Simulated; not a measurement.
# Rh2Si2Dy, revPBE with spin-orbit coupling: a self-consistent calculation at fixed positions

Program: an electronic-structure code (development build), plane waves with its own PAW datasets. The cell matches entry 1541023 of the Crystallography Open Database, at 0.984 times its volume per atom.

## Input

Lengths are in Å, energies in eV and positions fractional. Keys for the starting density, mixing and convergence are left out.

```yaml
crystal:
  lattice:
    - [0.0, 4.000321, 0.0]
    - [4.000321, 0.0, 0.0]
    - [2.000161, 2.000161, -4.939233]
  atoms:
    - { symbol: Rh, position: [0.75, 0.25, 0.5], spin: 1, spin_axis: [0.35141, 0.35141, -0.86777] }
    - { symbol: Rh, position: [0.25, 0.75, 0.5], spin: 1, spin_axis: [0.35141, 0.35141, -0.86777] }
    - { symbol: Si, position: [0.375, 0.375, 0.25] }
    - { symbol: Si, position: [0.625, 0.625, 0.75] }
    - { symbol: Dy, position: [0.0, 0.0, 0.0], spin: 5, spin_axis: [0.35141, 0.35141, -0.86777] }
kpoints:
  mp_grid: { grid: [5, 5, 4], shift: [0.0, 0.0, 0.0] }
magnetization:
  noncollinear: true
  spin_orbit: true
scf:
  occupations: { method: gaussian, width: 0.0121 }
hamiltonian:
  pseudopotentials: { kind: paw_fr }
  xc: revpbe
basis:
  ecutwfc: 420
```

## Result

- Free energy: -24726.7438 eV per cell, -4945.3488 eV per atom (its zero depends on the PAW datasets)
- Energy extrapolated to zero smearing: -24726.7436 eV per cell
- Valence electrons: 62
- k-points at the start of the run: 33
- Spin: spinor wavefunctions
- Total spin moment of the cell: about (0.2, 0.2, -4.5) μB

Electrons near each atom are the smooth valence density's integral over a sphere (radii in Å: Rh 1.40, Si 1.40, Dy 1.40). The spheres may overlap, only waves up to 11 Å⁻¹ are summed, and the values aren't ionic charges. The spin moments are the program's own, under a smooth weight round each atom that overlaps its neighbours', so an atom can show some of a neighbour's spin and they needn't add up to the total.

| Atom | Electrons | Spin moment (x, y, z), μB |
|---|---|---|
| Rh 1 | 16.70 | 0.00, 0.00, 0.01 |
| Rh 2 | 16.70 | 0.00, 0.00, 0.01 |
| Si 3 | 4.04 | 0.00, 0.00, 0.01 |
| Si 4 | 4.04 | 0.00, 0.00, 0.01 |
| Dy 5 | 17.83 | 0.18, 0.18, -4.41 |

Long-wave Fourier components of the smooth valence density, as its integral over the cell times exp(-iG·r), in electrons:

| h k l | d, Å | Re | Im |
|---|---|---|---|
| 0 0 1 | 4.939 | -12.0 | 0.00 |
| 0 1 1 | 3.708 | 11.9 | 0.00 |
| 1 0 1 | 3.708 | 11.9 | 0.00 |
| 0 1 0 | 3.708 | 11.9 | 0.00 |
| 1 0 0 | 3.708 | 11.9 | 0.00 |
| 1 -1 0 | 2.829 | -6.57 | 0.00 |
| 1 1 1 | 2.829 | -6.57 | 0.00 |
| 0 1 2 | 2.542 | 11.9 | 0.00 |
| 1 0 2 | 2.542 | 11.9 | 0.00 |
| 0 1 -1 | 2.542 | 11.9 | 0.00 |
| 1 0 -1 | 2.542 | 11.9 | 0.00 |
| 0 0 2 | 2.470 | 27.2 | 0.00 |
| 1 1 2 | 2.455 | 28.2 | 0.00 |
| 1 -1 1 | 2.455 | 28.2 | 0.00 |

This state isn't known to be the ground state. An open f shell has many self-consistent states, and a run often ends in a higher one.
